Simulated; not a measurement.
# Ga4Cl4Te4, a composed functional: a self-consistent calculation at fixed positions

Program: an electronic-structure code (development build), plane waves with its own PAW datasets. The cell is strained, with displaced atoms. It was generated, and needn't be a real material.

## Input

Lengths are in Å, energies in eV and positions fractional. Keys for the starting density, mixing and convergence are left out.

```yaml
crystal:
  lattice:
    - [5.974397, 0.016044, -0.049359]
    - [0.03966, 14.906482, 0.051394]
    - [-0.03443, 0.014502, 4.11538]
  atoms:
    - { symbol: Ga, position: [0.021594, 0.307699, 0.034437] }
    - { symbol: Ga, position: [0.988579, 0.674043, 0.995694] }
    - { symbol: Ga, position: [0.526141, 0.1802, 0.521163] }
    - { symbol: Ga, position: [0.46319, 0.81123, 0.486326] }
    - { symbol: Cl, position: [0.269018, 0.433054, 0.987481] }
    - { symbol: Cl, position: [0.730469, 0.582431, 0.994072] }
    - { symbol: Cl, position: [0.770195, 0.072804, 0.494818] }
    - { symbol: Cl, position: [0.251502, 0.928044, 0.486309] }
    - { symbol: Te, position: [0.229379, 0.148066, 0.986047] }
    - { symbol: Te, position: [0.748524, 0.838703, 0.968656] }
    - { symbol: Te, position: [0.748009, 0.338912, 0.50764] }
    - { symbol: Te, position: [0.231262, 0.652023, 0.514235] }
kpoints:
  mp_grid: { grid: [3, 2, 5], shift: [0.5, 0.5, 0.0] }
magnetization:
  spin_polarized: false
scf:
  occupations: { method: fermi_dirac, width: 0.0223 }
  lower_state_search: "off"
hamiltonian:
  pseudopotentials: { kind: paw }
  xc: { exchange: r2scan, correlation: pbe }
basis:
  ecutwfc: 500
```

## Result

- Free energy: -47480.5507 eV per cell, -3956.7126 eV per atom (its zero depends on the PAW datasets)
- Energy extrapolated to zero smearing: -47480.5507 eV per cell
- Valence electrons: 144
- k-points at the start of the run: 15
- Spin: not polarised

Electrons near each atom are the smooth valence density's integral over a sphere (radii in Å: Ga 1.40, Cl 1.28, Te 1.40). The spheres may overlap, only waves up to 11 Å⁻¹ are summed, and the values aren't ionic charges.

| Atom | Electrons |
|---|---|
| Ga 1 | 11.88 |
| Ga 2 | 12.32 |
| Ga 3 | 12.00 |
| Ga 4 | 12.05 |
| Cl 5 | 6.18 |
| Cl 6 | 6.34 |
| Cl 7 | 6.26 |
| Cl 8 | 6.28 |
| Te 9 | 14.06 |
| Te 10 | 14.08 |
| Te 11 | 14.11 |
| Te 12 | 14.19 |

Long-wave Fourier components of the smooth valence density, as its integral over the cell times exp(-iG·r), in electrons:

| h k l | d, Å | Re | Im |
|---|---|---|---|
| 0 1 0 | 14.906 | 0.22 | 0.51 |
| 0 2 0 | 7.453 | -38.4 | -4.90 |
| 1 0 0 | 5.974 | 2.63 | -1.30 |
| 1 1 0 | 5.555 | -14.1 | -1.07 |
| 1 -1 0 | 5.535 | -17.9 | 1.00 |
| 0 3 0 | 4.969 | 0.66 | 1.18 |
| 1 2 0 | 4.674 | -25.5 | -7.42 |
| 1 -2 0 | 4.649 | 23.2 | 1.55 |
| 0 0 1 | 4.115 | -0.31 | 3.46 |
| 0 1 1 | 3.974 | -9.33 | 1.51 |
| 0 1 -1 | 3.959 | -6.19 | -0.10 |
| 1 3 0 | 3.830 | 36.2 | 4.96 |
| 1 -3 0 | 3.810 | 38.7 | -2.92 |
| 0 4 0 | 3.727 | -39.7 | -4.36 |

This state isn't known to be the ground state.
